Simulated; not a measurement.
# Cu2FeSnSe4, r2SCAN: a self-consistent calculation at fixed positions

Program: an electronic-structure code (development build), plane waves with its own PAW datasets. The cell is a known structure type with other elements put in, at an estimated volume. It was generated, and needn't be a real material.

## Input

Lengths are in Å, energies in eV and positions fractional. Keys for the starting density, mixing and convergence are left out.

```yaml
crystal:
  lattice:
    - [0.0, 5.694671, 0.0]
    - [5.694671, 0.0, 0.0]
    - [2.847336, 2.847336, -5.60428]
  atoms:
    - { symbol: Cu, position: [0.75, 0.25, 0.5] }
    - { symbol: Cu, position: [0.25, 0.75, 0.5] }
    - { symbol: Fe, position: [0.0, 0.0, 0.0] }
    - { symbol: Sn, position: [0.5, 0.5, 0.0] }
    - { symbol: Se, position: [0.62593, 0.62593, 0.25976] }
    - { symbol: Se, position: [0.37407, 0.88569, 0.74024] }
    - { symbol: Se, position: [0.11431, 0.11431, 0.25976] }
    - { symbol: Se, position: [0.88569, 0.37407, 0.74024] }
kpoints:
  mp_grid: { grid: [4, 4, 3], shift: [0.0, 0.0, 0.0] }
magnetization:
  spin_polarized: false
scf:
  occupations: { method: methfessel_paxton, width: 0.0916 }
  lower_state_search: "off"
hamiltonian:
  pseudopotentials: { kind: paw }
  xc: r2scan
basis:
  ecutwfc: 500
```

## Result

- Free energy: -45699.9554 eV per cell, -5712.4944 eV per atom (its zero depends on the PAW datasets)
- Energy extrapolated to zero smearing: -45699.9575 eV per cell
- Valence electrons: 132
- k-points at the start of the run: 17
- Spin: not polarised

Electrons near each atom are the smooth valence density's integral over a sphere (radii in Å: Cu 1.40, Fe 1.40, Sn 1.40, Se 1.40). The spheres may overlap, only waves up to 11 Å⁻¹ are summed, and the values aren't ionic charges.

| Atom | Electrons |
|---|---|
| Cu 1 | 18.55 |
| Cu 2 | 18.55 |
| Fe 3 | 15.46 |
| Sn 4 | 12.35 |
| Se 5 | 15.16 |
| Se 6 | 15.16 |
| Se 7 | 15.16 |
| Se 8 | 15.16 |

Long-wave Fourier components of the smooth valence density, as its integral over the cell times exp(-iG·r), in electrons:

| h k l | d, Å | Re | Im |
|---|---|---|---|
| 0 0 1 | 5.604 | -12.4 | 0.00 |
| 0 1 0 | 5.077 | 4.29 | 0.00 |
| 1 0 1 | 5.077 | 4.29 | -0.01 |
| 0 1 1 | 5.077 | 4.29 | -0.01 |
| 1 0 0 | 5.077 | 4.29 | 0.00 |
| 1 1 1 | 4.027 | -9.45 | 0.00 |
| 1 -1 0 | 4.027 | -9.46 | 0.00 |
| 1 1 0 | 3.270 | 50.8 | -45.8 |
| 1 -1 1 | 3.270 | 50.8 | -45.8 |
| 1 -1 -1 | 3.270 | 50.8 | 45.8 |
| 1 1 2 | 3.270 | 50.9 | 45.8 |
| 0 1 2 | 3.124 | 2.09 | -0.01 |
| 0 1 -1 | 3.124 | 2.09 | 0.01 |
| 1 0 2 | 3.124 | 2.09 | -0.01 |

This state isn't known to be the ground state.
